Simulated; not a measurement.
# Rh4N4O2, r2SCAN: a self-consistent calculation at fixed positions

Program: an electronic-structure code (development build), plane waves with its own PAW datasets. The cell is a known structure type with other elements put in, at an estimated volume. It was generated, and needn't be a real material.

## Input

Lengths are in Å, energies in eV and positions fractional. Keys for the starting density, mixing and convergence are left out.

```yaml
crystal:
  lattice:
    - [4.36924529, 2.69742354, 0.0]
    - [4.36924529, -2.69742354, 0.0]
    - [0.0, 0.0, -4.78802113]
  atoms:
    - { symbol: Rh, position: [0.321, 0.027, 0.659] }
    - { symbol: Rh, position: [0.679, 0.973, 0.159] }
    - { symbol: Rh, position: [0.973, 0.679, 0.659] }
    - { symbol: Rh, position: [0.027, 0.321, 0.159] }
    - { symbol: "N", position: [0.342, 0.066, 0.319] }
    - { symbol: "N", position: [0.658, 0.934, 0.819] }
    - { symbol: "N", position: [0.934, 0.658, 0.319] }
    - { symbol: "N", position: [0.066, 0.342, 0.819] }
    - { symbol: O, position: [0.259, 0.741, 0.77] }
    - { symbol: O, position: [0.741, 0.259, 0.27] }
kpoints:
  mp_grid: { grid: [4, 4, 4], shift: [0.0, 0.0, 0.0] }
magnetization:
  spin_polarized: false
scf:
  occupations: { method: fermi_dirac }
  lower_state_search: "off"
hamiltonian:
  pseudopotentials: { kind: paw }
  xc: r2scan
basis:
  ecutwfc: 500
```

## Result

- Free energy: -28316.7977 eV per cell, -2831.6798 eV per atom (its zero depends on the PAW datasets)
- Energy extrapolated to zero smearing: -28316.7314 eV per cell
- Valence electrons: 100
- k-points at the start of the run: 21
- Spin: not polarised

Electrons near each atom are the smooth valence density's integral over a sphere (radii in Å: Rh 1.40, N 1.02, O 0.95). The spheres may overlap, only waves up to 11 Å⁻¹ are summed, and the values aren't ionic charges.

| Atom | Electrons |
|---|---|
| Rh 1 | 18.78 |
| Rh 2 | 18.78 |
| Rh 3 | 18.78 |
| Rh 4 | 18.78 |
| N 5 | 5.85 |
| N 6 | 5.85 |
| N 7 | 5.85 |
| N 8 | 5.85 |
| O 9 | 6.02 |
| O 10 | 6.02 |

Long-wave Fourier components of the smooth valence density, as its integral over the cell times exp(-iG·r), in electrons:

| h k l | d, Å | Re | Im |
|---|---|---|---|
| 0 1 0 | 4.590 | 17.5 | 0.00 |
| 1 0 0 | 4.590 | 17.5 | 0.00 |
| 1 1 0 | 4.369 | -34.1 | 0.00 |
| 0 1 1 | 3.314 | -20.4 | -9.13 |
| 0 1 -1 | 3.314 | 20.4 | -9.13 |
| 1 0 1 | 3.314 | 20.4 | 9.13 |
| 1 0 -1 | 3.314 | -20.4 | 9.13 |
| 1 -1 0 | 2.697 | -20.7 | 0.00 |
| 2 1 0 | 2.563 | -28.3 | 0.00 |
| 1 2 0 | 2.563 | -28.3 | 0.00 |
| 0 0 2 | 2.394 | -28.6 | -20.8 |
| 1 -1 1 | 2.350 | 16.5 | 22.0 |
| 1 -1 -1 | 2.350 | -16.5 | 22.0 |
| 0 2 0 | 2.295 | -0.57 | 0.00 |

This state isn't known to be the ground state.
